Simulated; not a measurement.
# P3Ag3Ca3, PBE: a self-consistent calculation at fixed positions

Program: an electronic-structure code (development build), plane waves with its own PAW datasets. The cell is strained, with displaced atoms. It was generated, and needn't be a real material.

## Input

Lengths are in Å, energies in eV and positions fractional. Keys for the starting density, mixing and convergence are left out.

```yaml
crystal:
  lattice:
    - [7.099038, -0.077741, -0.036058]
    - [-3.616845, 6.082716, 0.1041]
    - [-0.021363, 0.058884, 4.026824]
  atoms:
    - { symbol: P, position: [0.365928, 0.694739, 0.937712] }
    - { symbol: P, position: [0.717739, 0.294113, 0.974963] }
    - { symbol: Ag, position: [0.292887, 0.990211, 0.095753] }
    - { symbol: Ag, position: [0.747006, 0.744489, 0.053499] }
    - { symbol: Ag, position: [0.017723, 0.259104, 0.979031] }
    - { symbol: Ca, position: [0.590114, 0.977865, 0.523233] }
    - { symbol: Ca, position: [0.410851, 0.397964, 0.477109] }
    - { symbol: Ca, position: [0.051395, 0.597881, 0.474407] }
    - { symbol: P, position: [0.984367, 0.953872, 0.483693] }
kpoints:
  mp_grid: { grid: [3, 3, 5], shift: [0.0, 0.5, 0.0] }
magnetization:
  spin_polarized: false
scf:
  occupations: { method: fermi_dirac }
  lower_state_search: "off"
hamiltonian:
  pseudopotentials: { kind: paw }
  xc: pbe
basis:
  ecutwfc: 420
```

## Result

- Free energy: -30493.7695 eV per cell, -3388.1966 eV per atom (its zero depends on the PAW datasets)
- Energy extrapolated to zero smearing: -30493.7666 eV per cell
- Valence electrons: 102
- k-points at the start of the run: 23
- Spin: not polarised

Electrons near each atom are the smooth valence density's integral over a sphere (radii in Å: P 1.39, Ag 1.40, Ca 1.40). The spheres may overlap, only waves up to 11 Å⁻¹ are summed, and the values aren't ionic charges.

| Atom | Electrons |
|---|---|
| P 1 | 4.75 |
| P 2 | 4.68 |
| Ag 3 | 18.21 |
| Ag 4 | 18.21 |
| Ag 5 | 18.24 |
| Ca 6 | 8.81 |
| Ca 7 | 8.47 |
| Ca 8 | 8.64 |
| P 9 | 4.59 |

Long-wave Fourier components of the smooth valence density, as the integral over the cell of the density times exp(-iG·r), in electrons:

| h k l | d, Å | Re | Im |
|---|---|---|---|
| 1 -1 0 | 6.179 | 4.72 | 3.90 |
| 1 0 0 | 6.062 | 6.35 | -2.48 |
| 0 1 0 | 6.041 | 11.6 | 3.09 |
| 0 0 1 | 4.025 | 23.3 | -11.3 |
| 2 -1 0 | 3.549 | -12.9 | 24.1 |
| 1 -2 0 | 3.536 | -18.8 | -15.5 |
| 1 1 0 | 3.470 | -19.3 | -14.6 |
| 1 -1 -1 | 3.409 | 20.0 | 5.77 |
| 0 1 1 | 3.395 | 16.5 | -7.41 |
| 1 0 1 | 3.363 | 6.93 | 4.91 |
| 1 0 -1 | 3.344 | 14.2 | 0.73 |
| 1 -1 1 | 3.337 | -1.53 | -1.30 |
| 0 1 -1 | 3.306 | 3.97 | 4.33 |
| 2 -2 0 | 3.090 | 3.09 | 4.68 |

This state isn't known to be the ground state.
